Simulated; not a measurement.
# Ba4Pd2O6, r2SCAN: a self-consistent calculation at fixed positions

Program: an electronic-structure code (development build), plane waves with its own PAW datasets. The cell is strained, with displaced atoms. It was generated, and needn't be a real material.

## Input

Lengths are in Å, energies in eV and positions fractional. Keys for the starting density, mixing and convergence are left out.

```yaml
crystal:
  lattice:
    - [-0.022935, 0.081298, 7.808695]
    - [0.057901, -4.136164, -0.043232]
    - [6.755885, 1.953136, -1.950489]
  atoms:
    - { symbol: Ba, position: [0.179996, 0.348152, 0.709936] }
    - { symbol: Ba, position: [0.678905, 0.350228, 0.704488] }
    - { symbol: Ba, position: [0.328188, 0.658411, 0.290511] }
    - { symbol: Ba, position: [0.824192, 0.646264, 0.29275] }
    - { symbol: Pd, position: [0.998901, 0.989827, 0.997686] }
    - { symbol: Pd, position: [0.503372, 0.997831, 0.004689] }
    - { symbol: O, position: [0.003503, 0.510414, 0.994765] }
    - { symbol: O, position: [0.501437, 0.495919, 4.0e-06] }
    - { symbol: O, position: [0.080786, 0.155832, 0.309849] }
    - { symbol: O, position: [0.577629, 0.143161, 0.29836] }
    - { symbol: O, position: [0.425602, 0.8566, 0.697656] }
    - { symbol: O, position: [0.921013, 0.84301, 0.689646] }
kpoints:
  mp_grid: { grid: [3, 5, 3], shift: [0.5, 0.5, 0.0] }
magnetization:
  spin_polarized: false
scf:
  occupations: { method: fermi_dirac }
  lower_state_search: "off"
hamiltonian:
  pseudopotentials: { kind: paw }
  xc: r2scan
basis:
  ecutwfc: 500
```

## Result

- Free energy: -41251.3256 eV per cell, -3437.6105 eV per atom (its zero depends on the PAW datasets)
- Energy extrapolated to zero smearing: -41251.3201 eV per cell
- Valence electrons: 112
- k-points at the start of the run: 23
- Spin: not polarised

Electrons near each atom are the smooth valence density's integral over a sphere (radii in Å: Ba 1.40, Pd 1.40, O 0.95). The spheres may overlap, only waves up to 11 Å⁻¹ are summed, and the values aren't ionic charges.

| Atom | Electrons |
|---|---|
| Ba 1 | 7.39 |
| Ba 2 | 7.39 |
| Ba 3 | 7.39 |
| Ba 4 | 7.39 |
| Pd 5 | 17.42 |
| Pd 6 | 17.51 |
| O 7 | 5.68 |
| O 8 | 5.67 |
| O 9 | 5.60 |
| O 10 | 5.65 |
| O 11 | 5.62 |
| O 12 | 5.62 |

Long-wave Fourier components of the smooth valence density, as its integral over the cell times exp(-iG·r), in electrons:

| h k l | d, Å | Re | Im |
|---|---|---|---|
| 1 0 0 | 7.492 | -0.36 | 0.49 |
| 0 0 1 | 6.777 | 28.2 | -0.12 |
| 1 0 -1 | 5.924 | -0.47 | -0.93 |
| 1 0 1 | 4.442 | -0.41 | 1.06 |
| 0 1 0 | 3.986 | 17.5 | 1.36 |
| 0 1 -1 | 3.924 | 15.7 | 1.71 |
| 2 0 -1 | 3.757 | 37.1 | -0.48 |
| 2 0 0 | 3.746 | 36.6 | -0.46 |
| 1 -1 0 | 3.665 | -0.40 | -0.81 |
| 1 1 -1 | 3.580 | 0.56 | 1.59 |
| 1 0 -2 | 3.477 | 0.15 | -1.38 |
| 0 0 2 | 3.389 | 5.13 | -0.40 |
| 1 1 0 | 3.388 | -1.00 | 1.06 |
| 1 -1 1 | 3.380 | -0.01 | 0.21 |

This state isn't known to be the ground state.
